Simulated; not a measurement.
# Si2In4S8, r2SCAN: a self-consistent calculation at fixed positions

Program: an electronic-structure code (development build), plane waves with its own PAW datasets. The cell is a known structure type with other elements put in, at an estimated volume, with no exact symmetry. It was generated, and needn't be a real material.

## Input

Lengths are in Å, energies in eV and positions fractional. Keys for the starting density, mixing and convergence are left out.

```yaml
crystal:
  lattice:
    - [0.01605012, 5.33137659, 5.1774306]
    - [5.30774149, 0.02880718, 5.16467353]
    - [5.33381245, 5.34469148, 0.00273622]
  atoms:
    - { symbol: Si, position: [0.994609, 0.995637, 0.999834] }
    - { symbol: Si, position: [0.245398, 0.242551, 0.265949] }
    - { symbol: In, position: [0.621609, 0.61995, 0.634491] }
    - { symbol: In, position: [0.116805, 0.636252, 0.618531] }
    - { symbol: In, position: [0.627436, 0.632811, 0.12499] }
    - { symbol: In, position: [0.625534, 0.124728, 0.618726] }
    - { symbol: S, position: [0.396597, 0.392625, 0.37967] }
    - { symbol: S, position: [0.411827, 0.877261, 0.846998] }
    - { symbol: S, position: [0.369052, 0.396274, 0.835277] }
    - { symbol: S, position: [0.868623, 0.412503, 0.871069] }
    - { symbol: S, position: [0.844912, 0.389926, 0.382486] }
    - { symbol: S, position: [0.848961, 0.871439, 0.859926] }
    - { symbol: S, position: [0.390538, 0.828075, 0.390098] }
    - { symbol: S, position: [0.851937, 0.865177, 0.417615] }
kpoints:
  mp_grid: { grid: [3, 3, 3], shift: [0.0, 0.5, 0.5] }
magnetization:
  spin_polarized: false
scf:
  occupations: { method: fermi_dirac, width: 0.0154 }
  lower_state_search: "off"
hamiltonian:
  pseudopotentials: { kind: paw }
  xc: r2scan
basis:
  ecutwfc: 500
```

## Result

- Free energy: -30975.4912 eV per cell, -2212.5351 eV per atom (its zero depends on the PAW datasets)
- Energy extrapolated to zero smearing: -30975.4892 eV per cell
- Valence electrons: 108
- k-points at the start of the run: 14
- Spin: not polarised

Electrons near each atom are the smooth valence density's integral over a sphere (radii in Å: Si 1.40, In 1.40, S 1.32). The spheres may overlap, only waves up to 11 Å⁻¹ are summed, and the values aren't ionic charges.

| Atom | Electrons |
|---|---|
| Si 1 | 2.89 |
| Si 2 | 2.91 |
| In 3 | 11.59 |
| In 4 | 11.67 |
| In 5 | 11.68 |
| In 6 | 11.69 |
| S 7 | 5.50 |
| S 8 | 5.51 |
| S 9 | 5.45 |
| S 10 | 5.48 |
| S 11 | 5.49 |
| S 12 | 5.55 |
| S 13 | 5.53 |
| S 14 | 5.53 |

Long-wave Fourier components of the smooth valence density, as its integral over the cell times exp(-iG·r), in electrons:

| h k l | d, Å | Re | Im |
|---|---|---|---|
| 1 1 1 | 6.100 | -16.7 | -16.7 |
| 0 0 1 | 6.096 | -16.6 | 16.0 |
| 1 0 0 | 6.076 | -15.7 | 16.6 |
| 0 1 0 | 6.056 | -15.2 | 16.7 |
| 1 0 1 | 5.324 | 0.49 | 0.19 |
| 0 1 1 | 5.313 | -0.99 | 0.32 |
| 1 1 0 | 5.170 | -0.81 | 0.03 |
| 1 1 2 | 3.775 | 4.07 | 1.70 |
| 1 -1 0 | 3.746 | 3.81 | 0.63 |
| 2 1 1 | 3.714 | 3.99 | -0.38 |
| 1 0 -1 | 3.709 | 3.86 | 0.43 |
| 0 1 -1 | 3.703 | 3.85 | -0.78 |
| 1 2 1 | 3.701 | 4.10 | -1.90 |
| 2 1 2 | 3.210 | 11.7 | -12.9 |

This state isn't known to be the ground state.
